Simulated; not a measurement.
# Tl4Br4, a composed functional: a self-consistent calculation at fixed positions

Program: an electronic-structure code (development build), plane waves with its own PAW datasets. The cell is strained, with displaced atoms. It was generated, and needn't be a real material.

## Input

Lengths are in Å, energies in eV and positions fractional. Keys for the starting density, mixing and convergence are left out.

```yaml
crystal:
  lattice:
    - [8.103368, 0.005453, 0.02349]
    - [0.005453, 8.096761, -0.006437]
    - [0.011745, -0.003219, 4.056292]
  atoms:
    - { symbol: Tl, position: [0.986349, 0.033928, 0.072485] }
    - { symbol: Tl, position: [0.020217, 0.477811, 0.035027] }
    - { symbol: Tl, position: [0.49613, 0.03892, 0.115795] }
    - { symbol: Tl, position: [0.530381, 0.427538, 0.94245] }
    - { symbol: Br, position: [0.280182, 0.20412, 0.553959] }
    - { symbol: Br, position: [0.255878, 0.76985, 0.463445] }
    - { symbol: Br, position: [0.714802, 0.256097, 0.512003] }
    - { symbol: Br, position: [0.740268, 0.762506, 0.416362] }
kpoints:
  mp_grid: { grid: [3, 3, 5], shift: [0.0, 0.0, 0.0] }
magnetization:
  spin_polarized: false
scf:
  occupations: { method: fermi_dirac }
  lower_state_search: "off"
hamiltonian:
  pseudopotentials: { kind: paw }
  xc: { exchange: r2scan, correlation: pbesol }
basis:
  ecutwfc: 500
```

## Result

- Free energy: -57094.4841 eV per cell, -7136.8105 eV per atom (its zero depends on the PAW datasets)
- Energy extrapolated to zero smearing: -57094.4841 eV per cell
- Valence electrons: 80
- k-points at the start of the run: 23
- Spin: not polarised

Electrons near each atom are the smooth valence density's integral over a sphere (radii in Å: Tl 1.40, Br 1.40). The spheres may overlap, only waves up to 11 Å⁻¹ are summed, and the values aren't ionic charges.

| Atom | Electrons |
|---|---|
| Tl 1 | 11.11 |
| Tl 2 | 11.08 |
| Tl 3 | 11.22 |
| Tl 4 | 11.22 |
| Br 5 | 6.15 |
| Br 6 | 6.05 |
| Br 7 | 6.20 |
| Br 8 | 6.06 |

Long-wave Fourier components of the smooth valence density, as its integral over the cell times exp(-iG·r), in electrons:

| h k l | d, Å | Re | Im |
|---|---|---|---|
| 1 0 0 | 8.103 | -3.22 | 1.37 |
| 0 1 0 | 8.097 | 3.56 | -11.6 |
| 1 1 0 | 5.731 | -0.32 | 3.26 |
| 1 -1 0 | 5.724 | -2.24 | -6.93 |
| 0 0 1 | 4.056 | 15.0 | -10.0 |
| 2 0 0 | 4.052 | 17.6 | -4.03 |
| 0 2 0 | 4.048 | 13.1 | 1.31 |
| 1 0 1 | 3.636 | 4.84 | -1.70 |
| 0 1 -1 | 3.629 | -6.54 | 2.13 |
| 2 1 0 | 3.625 | -1.83 | -2.06 |
| 0 1 1 | 3.624 | 0.07 | -16.8 |
| 1 2 0 | 3.623 | 2.03 | -3.55 |
| 2 -1 0 | 3.621 | 0.81 | 15.9 |
| 1 -2 0 | 3.620 | 7.53 | 3.16 |

This state isn't known to be the ground state.
